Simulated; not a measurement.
# HfF6Rb2, PBE: a self-consistent calculation at fixed positions

Program: an electronic-structure code (development build), plane waves with its own PAW datasets. The cell is strained, with displaced atoms. It was generated, and needn't be a real material.

## Input

Lengths are in Å, energies in eV and positions fractional. Keys for the starting density, mixing and convergence are left out.

```yaml
crystal:
  lattice:
    - [6.19532, -0.008115, 0.105658]
    - [-3.104688, 5.240744, 0.000873]
    - [0.082939, 0.048676, 4.71716]
  atoms:
    - { symbol: Hf, position: [0.984495, 0.993461, 0.008843] }
    - { symbol: F, position: [0.163345, 0.829471, 0.200855] }
    - { symbol: F, position: [0.149143, 0.329901, 0.203808] }
    - { symbol: F, position: [0.666121, 0.835161, 0.219986] }
    - { symbol: F, position: [0.836207, 0.168702, 0.809773] }
    - { symbol: F, position: [0.334207, 0.169902, 0.800151] }
    - { symbol: F, position: [0.834012, 0.670302, 0.802413] }
    - { symbol: Rb, position: [0.323652, 0.661338, 0.687082] }
    - { symbol: Rb, position: [0.665133, 0.317602, 0.313031] }
kpoints:
  mp_grid: { grid: [4, 4, 4], shift: [0.0, 0.0, 0.0] }
magnetization:
  spin_polarized: false
scf:
  occupations: { method: fermi_dirac }
  lower_state_search: "off"
hamiltonian:
  pseudopotentials: { kind: paw }
  xc: pbe
basis:
  ecutwfc: 420
```

## Result

- Free energy: -27119.8091 eV per cell, -3013.3121 eV per atom (its zero depends on the PAW datasets)
- Energy extrapolated to zero smearing: -27119.8091 eV per cell
- Valence electrons: 86
- k-points at the start of the run: 36
- Spin: not polarised

Electrons near each atom are the smooth valence density's integral over a sphere (radii in Å: Hf 1.40, F 0.96, Rb 1.40). The spheres may overlap, only waves up to 11 Å⁻¹ are summed, and the values aren't ionic charges.

| Atom | Electrons |
|---|---|
| Hf 1 | 24.61 |
| F 2 | 6.72 |
| F 3 | 6.74 |
| F 4 | 6.77 |
| F 5 | 6.75 |
| F 6 | 6.72 |
| F 7 | 6.75 |
| Rb 8 | 7.46 |
| Rb 9 | 7.46 |

Long-wave Fourier components of the smooth valence density, as its integral over the cell times exp(-iG·r), in electrons:

| h k l | d, Å | Re | Im |
|---|---|---|---|
| 1 -1 0 | 5.338 | 20.8 | 1.88 |
| 1 0 0 | 5.323 | 22.9 | 2.24 |
| 0 1 0 | 5.236 | 22.2 | 0.39 |
| 0 0 1 | 4.714 | 27.9 | -1.59 |
| 1 0 1 | 3.602 | 22.7 | 0.56 |
| 1 -1 1 | 3.568 | 24.9 | 0.50 |
| 0 1 1 | 3.540 | 24.1 | -1.68 |
| 1 -1 -1 | 3.500 | 19.5 | 0.74 |
| 0 1 -1 | 3.468 | 20.4 | 1.90 |
| 1 0 -1 | 3.461 | 24.0 | 3.19 |
| 2 -1 0 | 3.096 | 14.7 | 3.81 |
| 1 -2 0 | 3.045 | 14.7 | -0.70 |
| 1 1 0 | 3.037 | 14.6 | 2.96 |
| 2 -2 0 | 2.669 | -3.01 | 1.26 |

This state isn't known to be the ground state.
